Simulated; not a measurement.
# TeTb, PBE: a self-consistent calculation at fixed positions

Program: an electronic-structure code (development build), plane waves with its own PAW datasets. The cell is a known structure type with other elements put in, then strained and with its atoms displaced. It was generated, and needn't be a real material.

## Input

Lengths are in Å, energies in eV and positions fractional. Keys for the starting density, mixing and convergence are left out.

```yaml
crystal:
  lattice:
    - [-0.029347, 3.245338, 3.250579]
    - [3.173646, -0.011305, 3.232536]
    - [3.13771, 3.19136, 0.024631]
  atoms:
    - { symbol: Te, position: [0.491588, 0.509402, 0.507384], spin: 0.6 }
    - { symbol: Tb, position: [0.997792, 0.01149, 0.9936], spin: 0.71 }
kpoints:
  mp_grid: { grid: [5, 5, 5], shift: [0.0, 0.0, 0.0] }
magnetization:
  spin_polarized: true
scf:
  occupations: { method: fermi_dirac }
hamiltonian:
  pseudopotentials: { kind: paw }
  xc: pbe
basis:
  ecutwfc: 420
```

## Result

- Free energy: -16926.6497 eV per cell, -8463.3248 eV per atom (its zero depends on the PAW datasets)
- Valence electrons: 35
- Spin: collinear
- Total spin moment of the cell: about 5.6 μB

Electrons near each atom are the smooth valence density's integral over a sphere (radii in Å: Te 1.40, Tb 1.40). The spheres may overlap, only waves up to 11 Å⁻¹ are summed, and the values aren't ionic charges. The spin moments are the program's own, from other spheres that don't overlap.

| Atom | Electrons | Spin moment, μB |
|---|---|---|
| Te 1 | 14.23 | -0.03 |
| Tb 2 | 16.72 | 5.56 |

Long-wave Fourier components of the smooth valence density, as its integral over the cell times exp(-iG·r), in electrons:

| h k l | d, Å | Re | Im |
|---|---|---|---|
| 1 0 0 | 3.743 | 2.23 | -0.41 |
| 0 1 0 | 3.715 | 2.20 | -0.31 |
| 1 1 1 | 3.697 | 2.23 | 0.34 |
| 0 0 1 | 3.660 | 2.21 | 1.05 |
| 1 1 0 | 3.229 | 22.2 | -0.78 |
| 1 0 1 | 3.223 | 22.2 | 0.72 |
| 0 1 1 | 3.170 | 21.8 | -1.42 |
| 2 1 1 | 2.296 | 16.3 | -0.04 |
| 1 -1 0 | 2.284 | 16.1 | 1.57 |
| 0 1 -1 | 2.266 | 16.0 | -1.10 |
| 1 2 1 | 2.265 | 15.9 | -1.59 |
| 1 0 -1 | 2.260 | 15.9 | 0.46 |
| 1 1 2 | 2.237 | 15.7 | -0.49 |
| 2 0 1 | 1.959 | 1.78 | 0.16 |

This state isn't known to be the ground state. An open f shell has many self-consistent states, and a run often ends in a higher one.
